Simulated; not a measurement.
# B2Ir3Tm, PBE with spin-orbit coupling: a self-consistent calculation at fixed positions

Program: an electronic-structure code (development build), plane waves with its own PAW datasets. The cell is a known structure type with other elements put in, at an estimated volume. It was generated, and needn't be a real material.

## Input

Lengths are in Å, energies in eV and positions fractional. Keys for the starting density, mixing and convergence are left out.

```yaml
crystal:
  lattice:
    - [5.35043659, 0.0, 0.0]
    - [2.6752183, -4.63872714, 0.0]
    - [0.06423661, 0.0, -3.06675297]
  atoms:
    - { symbol: B, position: [0.333, 0.334, 0.0] }
    - { symbol: B, position: [0.667, 0.666, 0.0] }
    - { symbol: Ir, position: [0.5, 0.5, 0.5], spin: 1, spin_axis: [0.02094, 0.0, -0.99978] }
    - { symbol: Ir, position: [0.0, 0.5, 0.5], spin: 1, spin_axis: [0.02094, 0.0, -0.99978] }
    - { symbol: Ir, position: [0.5, 0.0, 0.5], spin: 1, spin_axis: [0.02094, 0.0, -0.99978] }
    - { symbol: Tm, position: [0.0, 0.0, 0.0], spin: 2, spin_axis: [0.02094, 0.0, -0.99978] }
kpoints:
  mp_grid: { grid: [4, 4, 6], shift: [0.0, 0.0, 0.5] }
magnetization:
  noncollinear: true
  spin_orbit: true
scf:
  occupations: { method: fermi_dirac }
hamiltonian:
  pseudopotentials: { kind: paw_fr }
  xc: pbe
basis:
  ecutwfc: 420
```

## Result

- Free energy: -49143.5707 eV per cell, -8190.5951 eV per atom (its zero depends on the PAW datasets)
- Energy extrapolated to zero smearing: -49143.4422 eV per cell
- Valence electrons: 80
- k-points at the start of the run: 30
- Spin: spinor wavefunctions
- Total spin moment of the cell: about (-1.2, 0.0, -0.1) μB

Electrons near each atom are the smooth valence density's integral over a sphere (radii in Å: B 1.15, Ir 1.40, Tm 1.40). The spheres may overlap, only waves up to 11 Å⁻¹ are summed, and the values aren't ionic charges. The spin moments are the program's own, under a smooth weight round each atom that overlaps its neighbours', so an atom can show some of a neighbour's spin and they needn't add up to the total.

| Atom | Electrons | Spin moment (x, y, z), μB |
|---|---|---|
| B 1 | 3.34 | 0.00, 0.00, 0.00 |
| B 2 | 3.34 | 0.00, 0.00, 0.00 |
| Ir 3 | 16.54 | -0.01, 0.00, 0.00 |
| Ir 4 | 16.54 | -0.01, 0.00, 0.00 |
| Ir 5 | 16.53 | -0.01, 0.00, 0.00 |
| Tm 6 | 20.97 | -1.09, 0.00, -0.08 |

Long-wave Fourier components of the smooth valence density, as its integral over the cell times exp(-iG·r), in electrons:

| h k l | d, Å | Re | Im |
|---|---|---|---|
| 0 1 0 | 4.639 | 3.56 | 0.00 |
| 1 0 0 | 4.634 | 3.59 | 0.00 |
| 1 1 0 | 4.634 | 3.59 | 0.00 |
| 0 0 1 | 3.067 | -11.7 | 0.00 |
| 1 2 0 | 2.677 | 7.88 | 0.00 |
| 1 -1 0 | 2.677 | 7.88 | 0.00 |
| 2 1 0 | 2.675 | 7.88 | 0.00 |
| 1 0 1 | 2.579 | 21.6 | 0.00 |
| 1 1 1 | 2.579 | 21.6 | 0.00 |
| 0 1 1 | 2.558 | 21.4 | 0.00 |
| 0 1 -1 | 2.558 | 21.4 | 0.00 |
| 1 0 -1 | 2.536 | 21.3 | 0.00 |
| 1 1 -1 | 2.536 | 21.3 | 0.00 |
| 0 2 0 | 2.319 | 34.0 | 0.00 |

This state isn't known to be the ground state. An open f shell has many self-consistent states, and a run often ends in a higher one.
